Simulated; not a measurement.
# Cu2Na2Te2, PBE: a self-consistent calculation at fixed positions

Program: an electronic-structure code (development build), plane waves with its own PAW datasets. The cell is strained, with displaced atoms. It was generated, and needn't be a real material.

## Input

Lengths are in Å, energies in eV and positions fractional. Keys for the starting density, mixing and convergence are left out.

```yaml
crystal:
  lattice:
    - [4.326576, -0.027025, 0.007567]
    - [-0.027025, 4.370454, -0.031739]
    - [0.012283, -0.051521, 7.043721]
  atoms:
    - { symbol: Cu, position: [0.718421, 0.182951, 0.506502] }
    - { symbol: Cu, position: [0.316817, 0.767722, 0.506445] }
    - { symbol: Na, position: [0.317468, 0.244525, 0.148015] }
    - { symbol: Na, position: [0.720815, 0.774484, 0.847096] }
    - { symbol: Te, position: [0.255165, 0.23328, 0.690163] }
    - { symbol: Te, position: [0.722487, 0.77144, 0.245147] }
kpoints:
  mp_grid: { grid: [4, 4, 3], shift: [0.0, 0.5, 0.5] }
magnetization:
  spin_polarized: false
scf:
  occupations: { method: gaussian, width: 0.1465 }
  lower_state_search: "off"
hamiltonian:
  pseudopotentials: { kind: paw }
  xc: pbe
basis:
  ecutwfc: 420
```

## Result

- Free energy: -30185.1165 eV per cell, -5030.8528 eV per atom (its zero depends on the PAW datasets)
- Energy extrapolated to zero smearing: -30185.1165 eV per cell
- Valence electrons: 88
- k-points at the start of the run: 24
- Spin: not polarised

Electrons near each atom are the smooth valence density's integral over a sphere (radii in Å: Cu 1.40, Na 1.40, Te 1.40). The spheres may overlap, only waves up to 11 Å⁻¹ are summed, and the values aren't ionic charges.

| Atom | Electrons |
|---|---|
| Cu 1 | 18.67 |
| Cu 2 | 18.65 |
| Na 3 | 8.34 |
| Na 4 | 8.32 |
| Te 5 | 14.34 |
| Te 6 | 14.31 |

Long-wave Fourier components of the smooth valence density, as the integral over the cell of the density times exp(-iG·r), in electrons:

| h k l | d, Å | Re | Im |
|---|---|---|---|
| 0 0 1 | 7.043 | -31.0 | 0.55 |
| 0 1 0 | 4.370 | 13.0 | 1.27 |
| 1 0 0 | 4.326 | -17.0 | 1.52 |
| 0 1 -1 | 3.738 | -17.6 | 2.24 |
| 1 0 1 | 3.692 | 17.2 | 5.92 |
| 0 1 1 | 3.689 | 1.78 | 3.50 |
| 1 0 -1 | 3.681 | -2.99 | 0.97 |
| 0 0 2 | 3.522 | 7.94 | -10.7 |
| 1 -1 0 | 3.094 | 2.65 | 8.63 |
| 1 1 0 | 3.056 | -7.37 | 2.37 |
| 1 -1 1 | 2.846 | 30.9 | -8.42 |
| 1 -1 -1 | 2.819 | 31.8 | -6.33 |
| 1 1 -1 | 2.811 | -30.3 | -0.56 |
| 1 1 1 | 2.795 | -25.6 | 1.62 |

This state isn't known to be the ground state.
